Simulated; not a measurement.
# P2Ni2Y, a composed functional: a self-consistent calculation at fixed positions

Program: an electronic-structure code (development build), plane waves with its own PAW datasets. The cell is strained, with displaced atoms. It was generated, and needn't be a real material.

## Input

Lengths are in Å, energies in eV and positions fractional. Keys for the starting density, mixing and convergence are left out.

```yaml
crystal:
  lattice:
    - [-0.030358, 3.843984, 0.049698]
    - [3.884661, -0.030358, -0.022438]
    - [1.954282, 1.846723, -4.667532]
  atoms:
    - { symbol: P, position: [0.375734, 0.361604, 0.256705] }
    - { symbol: P, position: [0.611739, 0.633593, 0.75853] }
    - { symbol: Ni, position: [0.743556, 0.255647, 0.503095] }
    - { symbol: Ni, position: [0.255275, 0.749912, 0.499778] }
    - { symbol: "Y", position: [0.012425, 0.993942, 0.995529] }
kpoints:
  mp_grid: { grid: [3, 3, 3], shift: [0, 0, 0] }
magnetization:
  spin_polarized: false
scf:
  occupations: { method: cold, width: 0.1253 }
hamiltonian:
  pseudopotentials: { kind: paw }
  xc:
    exchange: pbe
    correlation: pbe
    exx: { coeff: 0.302, omega: 0.264 }
basis:
  ecutwfc: 420
```

## Result

The hybrid ran on the mesh above. Its free energy and density were then corrected to a 5×5×4 mesh, by adding the change that a PBE run showed between the two meshes.

- Free energy: -17044.1763 eV per cell, -3408.8353 eV per atom (its zero depends on the PAW datasets)
- Valence electrons: 57
- k-points at the start of the run: 14
- Spin: not polarised

Electrons near each atom are the smooth valence density's integral over a sphere (radii in Å: P 1.39, Ni 1.38, Y 1.40). The spheres may overlap, only waves up to 11 Å⁻¹ are summed, and the values aren't ionic charges.

| Atom | Electrons |
|---|---|
| P 1 | 5.08 |
| P 2 | 5.03 |
| Ni 3 | 18.33 |
| Ni 4 | 18.33 |
| Y 5 | 8.95 |

Long-wave Fourier components of the smooth valence density, as its integral over the cell times exp(-iG·r), in electrons:

| h k l | d, Å | Re | Im |
|---|---|---|---|
| 0 0 1 | 4.680 | -24.2 | 0.51 |
| 0 1 1 | 3.602 | 3.45 | 0.53 |
| 1 0 0 | 3.587 | 1.61 | -0.65 |
| 0 1 0 | 3.573 | 2.58 | 0.21 |
| 1 0 1 | 3.523 | 3.77 | -0.30 |
| 1 -1 0 | 2.753 | -18.8 | -1.03 |
| 1 1 1 | 2.711 | -18.8 | 0.56 |
| 1 0 -1 | 2.453 | 6.47 | -0.29 |
| 0 1 2 | 2.446 | 4.27 | 0.30 |
| 0 1 -1 | 2.419 | 5.50 | 0.13 |
| 1 -1 -1 | 2.401 | 28.2 | 0.19 |
| 1 0 2 | 2.392 | 4.74 | -0.15 |
| 1 1 0 | 2.356 | 27.6 | -0.49 |
| 1 -1 1 | 2.346 | 27.3 | -0.02 |

This state isn't known to be the ground state.
